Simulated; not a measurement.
# Sb2Mn2O6, r2SCAN: a self-consistent calculation at fixed positions

Program: an electronic-structure code (development build), plane waves with its own PAW datasets. The cell is a known structure type with other elements put in, at an estimated volume. It was generated, and needn't be a real material.

## Input

Lengths are in Å, energies in eV and positions fractional. Keys for the starting density, mixing and convergence are left out.

```yaml
crystal:
  lattice:
    - [2.73248227, 4.73279447, 0.0]
    - [-2.73248227, 4.73279447, 0.0]
    - [0.0, -3.15519632, 4.52087985]
  atoms:
    - { symbol: Sb, position: [0.0, 0.0, 0.0] }
    - { symbol: Sb, position: [0.5, 0.5, 0.5] }
    - { symbol: Mn, position: [0.2212, 0.2212, 0.6636] }
    - { symbol: Mn, position: [0.7212, 0.7212, 0.1636] }
    - { symbol: O, position: [0.3973, 0.5233, 0.8629] }
    - { symbol: O, position: [0.9423, 0.3973, 0.8629] }
    - { symbol: O, position: [0.5233, 0.9423, 0.8629] }
    - { symbol: O, position: [0.4423, 0.0233, 0.3629] }
    - { symbol: O, position: [0.0233, 0.8973, 0.3629] }
    - { symbol: O, position: [0.8973, 0.4423, 0.3629] }
kpoints:
  mp_grid: { grid: [4, 4, 4], shift: [0.0, 0.0, 0.0] }
magnetization:
  spin_polarized: false
scf:
  occupations: { method: fermi_dirac }
  lower_state_search: "off"
hamiltonian:
  pseudopotentials: { kind: paw }
  xc: r2scan
basis:
  ecutwfc: 500
```

## Result

- Free energy: -24213.7768 eV per cell, -2421.3777 eV per atom (its zero depends on the PAW datasets)
- Energy extrapolated to zero smearing: -24213.5753 eV per cell
- Valence electrons: 96
- k-points at the start of the run: 13
- Spin: not polarised

Electrons near each atom are the smooth valence density's integral over a sphere (radii in Å: Sb 1.40, Mn 1.40, O 0.95). The spheres may overlap, only waves up to 11 Å⁻¹ are summed, and the values aren't ionic charges.

| Atom | Electrons |
|---|---|
| Sb 1 | 12.81 |
| Sb 2 | 12.81 |
| Mn 3 | 15.38 |
| Mn 4 | 15.38 |
| O 5 | 5.70 |
| O 6 | 5.70 |
| O 7 | 5.70 |
| O 8 | 5.70 |
| O 9 | 5.70 |
| O 10 | 5.70 |

Long-wave Fourier components of the smooth valence density, as its integral over the cell times exp(-iG·r), in electrons:

| h k l | d, Å | Re | Im |
|---|---|---|---|
| 0 1 -1 | 3.881 | -7.52 | 14.1 |
| 1 0 -1 | 3.881 | -7.52 | 14.1 |
| 1 1 0 | 3.881 | -7.52 | -14.1 |
| 0 1 1 | 2.756 | 26.9 | 7.05 |
| 1 0 1 | 2.756 | 26.9 | 7.05 |
| 1 1 -2 | 2.756 | 26.9 | -7.05 |
| 1 -1 0 | 2.732 | 26.2 | 0.00 |
| 1 2 -1 | 2.732 | 26.2 | 0.00 |
| 2 1 -1 | 2.732 | 26.2 | 0.00 |
| 1 2 -2 | 2.338 | 8.25 | 7.00 |
| 1 -1 1 | 2.338 | -8.25 | 7.00 |
| 1 -1 -1 | 2.338 | 8.25 | 7.00 |
| 2 1 -2 | 2.338 | -8.25 | -7.00 |
| 1 2 0 | 2.338 | -8.25 | 7.00 |

This state isn't known to be the ground state.
